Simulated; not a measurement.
# Ga2H2Sr, r2SCAN: a self-consistent calculation at fixed positions

Program: an electronic-structure code (development build), plane waves with its own PAW datasets. The cell matches entry 4123997 of the Crystallography Open Database, at 1.009 times its volume per atom.

## Input

Lengths are in Å, energies in eV and positions fractional. Keys for the starting density, mixing and convergence are left out.

```yaml
crystal:
  lattice:
    - [2.202881, 3.8155, 0.0]
    - [-2.202881, 3.8155, 0.0]
    - [0.0, 0.0, 4.712437]
  atoms:
    - { symbol: Ga, position: [0.3333, 0.3334, 0.4656] }
    - { symbol: Ga, position: [0.6667, 0.6666, 0.5344] }
    - { symbol: H, position: [0.3333, 0.3334, 0.1067] }
    - { symbol: H, position: [0.6667, 0.6666, 0.8933] }
    - { symbol: Sr, position: [0.0, 0.0, 0.0] }
kpoints:
  mp_grid: { grid: [5, 5, 4], shift: [0.0, 0.0, 0.0] }
magnetization:
  spin_polarized: false
scf:
  occupations: { method: cold, width: 0.0381 }
  lower_state_search: "off"
hamiltonian:
  pseudopotentials: { kind: paw }
  xc: r2scan
basis:
  ecutwfc: 500
```

## Result

- Free energy: -11170.0783 eV per cell, -2234.0157 eV per atom (its zero depends on the PAW datasets)
- Energy extrapolated to zero smearing: -11170.0780 eV per cell
- Valence electrons: 38
- k-points at the start of the run: 33
- Spin: not polarised

Electrons near each atom are the smooth valence density's integral over a sphere (radii in Å: Ga 1.40, H 0.66, Sr 1.40). The spheres may overlap, only waves up to 11 Å⁻¹ are summed, and the values aren't ionic charges.

| Atom | Electrons |
|---|---|
| Ga 1 | 12.24 |
| Ga 2 | 12.24 |
| H 3 | 0.68 |
| H 4 | 0.68 |
| Sr 5 | 8.03 |

Long-wave Fourier components of the smooth valence density, as its integral over the cell times exp(-iG·r), in electrons:

| h k l | d, Å | Re | Im |
|---|---|---|---|
| 0 0 1 | 4.712 | -13.4 | 0.00 |
| 0 1 0 | 3.816 | -5.22 | 0.00 |
| 1 0 0 | 3.816 | -5.20 | 0.00 |
| 1 1 0 | 3.816 | -5.20 | 0.00 |
| 0 1 1 | 2.965 | 8.68 | 0.00 |
| 0 1 -1 | 2.965 | 16.9 | 0.00 |
| 1 0 1 | 2.965 | 8.67 | 0.00 |
| 1 0 -1 | 2.965 | 16.9 | 0.00 |
| 1 1 1 | 2.965 | 16.9 | 0.00 |
| 1 1 -1 | 2.965 | 8.67 | 0.00 |
| 0 0 2 | 2.356 | 17.9 | 0.00 |
| 1 2 0 | 2.203 | 18.7 | 0.00 |
| 1 -1 0 | 2.203 | 18.7 | 0.00 |
| 2 1 0 | 2.203 | 18.7 | 0.00 |

This state isn't known to be the ground state.
